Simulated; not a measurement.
# Re2O12Sr4Fe2, PBE +U: a self-consistent calculation at fixed positions

Program: an electronic-structure code (development build), plane waves with its own PAW datasets. The cell is a known structure type with other elements put in, at an estimated volume. It was generated, and needn't be a real material.

## Input

Lengths are in Å, energies in eV and positions fractional. Keys for the starting density, mixing and convergence are left out.

```yaml
crystal:
  lattice:
    - [0.0, 5.496888, 0.0]
    - [10.99377599, 0.0, 0.0]
    - [2.748444, 2.748444, -3.94409249]
  atoms:
    - { symbol: Re, position: [0.5, 0.25, 0.0], spin: 2.0 }
    - { symbol: Re, position: [0.5, 0.75, 0.0], spin: 2.0 }
    - { symbol: O, position: [0.257, 0.1285, 0.486] }
    - { symbol: O, position: [0.257, 0.6285, 0.486] }
    - { symbol: O, position: [0.743, 0.3715, 0.514] }
    - { symbol: O, position: [0.743, 0.8715, 0.514] }
    - { symbol: O, position: [0.2238, 0.1467, 0.0] }
    - { symbol: O, position: [0.2238, 0.6467, 0.0] }
    - { symbol: O, position: [0.2934, 0.3881, 0.0] }
    - { symbol: O, position: [0.2934, 0.8881, 0.0] }
    - { symbol: O, position: [0.7762, 0.3533, 0.0] }
    - { symbol: O, position: [0.7762, 0.8533, 0.0] }
    - { symbol: O, position: [0.7066, 0.1119, 0.0] }
    - { symbol: O, position: [0.7066, 0.6119, 0.0] }
    - { symbol: Sr, position: [0.75, 0.125, 0.5] }
    - { symbol: Sr, position: [0.75, 0.625, 0.5] }
    - { symbol: Sr, position: [0.25, 0.375, 0.5] }
    - { symbol: Sr, position: [0.25, 0.875, 0.5] }
    - { symbol: Fe, position: [0.0, 0.0, 0.0], spin: 4.0 }
    - { symbol: Fe, position: [0.0, 0.5, 0.0], spin: -4.0 }
kpoints:
  mp_grid: { grid: [4, 2, 5], shift: [0.0, 0.5, 0.5] }
magnetization:
  spin_polarized: true
scf:
  occupations: { method: fermi_dirac }
hamiltonian:
  pseudopotentials: { kind: paw }
  xc: pbe
  hubbard:
    projectors: all-electron-ortho-atomic
    sites:
      - { species: Fe, l: d, u_eff: 1.1 }
      - { species: Re, l: d, u_eff: 1.72 }
basis:
  ecutwfc: 420
```

## Result

- Free energy: -51690.9137 eV per cell, -2584.5457 eV per atom (its zero depends on the PAW datasets)
- Energy extrapolated to zero smearing: -51690.8305 eV per cell
- Valence electrons: 174
- k-points at the start of the run: 20
- Spin: collinear
- Total spin moment of the cell: about -6.0 μB

Electrons near each atom are the smooth valence density's integral over a sphere (radii in Å: Re 1.40, O 0.95, Sr 1.40, Fe 1.40). The spheres may overlap, only waves up to 11 Å⁻¹ are summed, and the values aren't ionic charges. The spin moments are the program's own, from other spheres that don't overlap.

| Atom | Electrons | Spin moment, μB |
|---|---|---|
| Re 1 | 14.95 | 0.57 |
| Re 2 | 14.95 | 0.57 |
| O 3 | 5.77 | -0.05 |
| O 4 | 5.77 | -0.05 |
| O 5 | 5.77 | -0.05 |
| O 6 | 5.77 | -0.05 |
| O 7 | 5.79 | -0.05 |
| O 8 | 5.79 | -0.05 |
| O 9 | 5.79 | -0.05 |
| O 10 | 5.79 | -0.05 |
| O 11 | 5.79 | -0.05 |
| O 12 | 5.79 | -0.05 |
| O 13 | 5.79 | -0.05 |
| O 14 | 5.79 | -0.05 |
| Sr 15 | 8.08 | 0.01 |
| Sr 16 | 8.08 | 0.01 |
| Sr 17 | 8.08 | 0.01 |
| Sr 18 | 8.08 | 0.01 |
| Fe 19 | 15.88 | -3.55 |
| Fe 20 | 15.88 | -3.55 |

Long-wave Fourier components of the smooth valence density, as its integral over the cell times exp(-iG·r), in electrons:

| h k l | d, Å | Re | Im |
|---|---|---|---|
| 1 0 0 | 4.510 | 1.59 | 0.00 |
| 1 0 1 | 4.510 | 1.60 | 0.00 |
| 0 2 1 | 4.510 | 1.60 | 0.00 |
| 0 2 0 | 4.510 | 1.60 | 0.00 |
| 0 0 1 | 3.944 | 42.0 | 0.00 |
| 1 2 1 | 3.887 | 39.9 | 0.00 |
| 1 -2 0 | 3.887 | 39.9 | 0.00 |
| 1 2 2 | 2.768 | 34.4 | 0.00 |
| 1 -2 -1 | 2.768 | 34.4 | 0.00 |
| 1 2 0 | 2.768 | 34.4 | 0.00 |
| 1 -2 1 | 2.768 | 34.4 | 0.00 |
| 2 0 1 | 2.748 | 39.0 | 0.00 |
| 0 4 1 | 2.748 | 39.0 | 0.00 |
| 0 2 2 | 2.372 | 7.72 | 0.00 |

This state isn't known to be the ground state.
